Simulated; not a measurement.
# Cs2NaF6Mo, PBE with spin-orbit coupling: a self-consistent calculation at fixed positions

Program: an electronic-structure code (development build), plane waves with its own PAW datasets. The cell is a known structure type with other elements put in, at an estimated volume. It was generated, and needn't be a real material.

## Input

Lengths are in Å, energies in eV and positions fractional. Keys for the starting density, mixing and convergence are left out.

```yaml
crystal:
  lattice:
    - [0.0, 4.350023, 4.350023]
    - [4.350023, 0.0, 4.350023]
    - [4.350023, 4.350023, 0.0]
  atoms:
    - { symbol: Cs, position: [0.25, 0.25, 0.25] }
    - { symbol: Cs, position: [0.75, 0.75, 0.75] }
    - { symbol: Na, position: [0.5, 0.5, 0.5] }
    - { symbol: F, position: [0.76, 0.24, 0.24] }
    - { symbol: F, position: [0.24, 0.76, 0.24] }
    - { symbol: F, position: [0.24, 0.76, 0.76] }
    - { symbol: F, position: [0.76, 0.24, 0.76] }
    - { symbol: F, position: [0.24, 0.24, 0.76] }
    - { symbol: F, position: [0.76, 0.76, 0.24] }
    - { symbol: Mo, position: [0.0, 0.0, 0.0] }
kpoints:
  mp_grid: { grid: [4, 4, 4], shift: [0.0, 0.0, 0.0] }
magnetization:
  noncollinear: true
  spin_orbit: true
scf:
  occupations: { method: fermi_dirac }
hamiltonian:
  pseudopotentials: { kind: paw_fr }
  xc: pbe
basis:
  ecutwfc: 420
```

## Result

- Free energy: -22652.1257 eV per cell, -2265.2126 eV per atom (its zero depends on the PAW datasets)
- Energy extrapolated to zero smearing: -22651.9377 eV per cell
- Valence electrons: 83
- k-points at the start of the run: 8
- Spin: spinor wavefunctions, with every site's spin moment under 0.01 μB

Electrons near each atom are the smooth valence density's integral over a sphere (radii in Å: Cs 1.40, Na 1.40, F 0.96, Mo 1.40). The spheres may overlap, only waves up to 11 Å⁻¹ are summed, and the values aren't ionic charges.

| Atom | Electrons |
|---|---|
| Cs 1 | 6.72 |
| Cs 2 | 6.72 |
| Na 3 | 8.48 |
| F 4 | 6.71 |
| F 5 | 6.71 |
| F 6 | 6.71 |
| F 7 | 6.71 |
| F 8 | 6.71 |
| F 9 | 6.71 |
| Mo 10 | 12.67 |

Long-wave Fourier components of the smooth valence density, as its integral over the cell times exp(-iG·r), in electrons:

| h k l | d, Å | Re | Im |
|---|---|---|---|
| 0 0 1 | 5.023 | 5.49 | 0.00 |
| 0 1 0 | 5.023 | 5.49 | 0.00 |
| 1 0 0 | 5.023 | 5.49 | 0.00 |
| 1 1 1 | 5.023 | 5.49 | 0.00 |
| 0 1 1 | 4.350 | 20.0 | 0.00 |
| 1 0 1 | 4.350 | 20.0 | 0.00 |
| 1 1 0 | 4.350 | 20.0 | 0.00 |
| 0 1 -1 | 3.076 | 9.88 | 0.00 |
| 1 0 -1 | 3.076 | 9.88 | 0.00 |
| 1 1 2 | 3.076 | 9.88 | 0.00 |
| 1 2 1 | 3.076 | 9.88 | 0.00 |
| 1 -1 0 | 3.076 | 9.88 | 0.00 |
| 2 1 1 | 3.076 | 9.88 | 0.00 |
| 0 1 2 | 2.623 | -0.29 | 0.00 |

A later search on this cell and these settings reached a state 122 meV per atom lower, so the state above isn't the ground state.
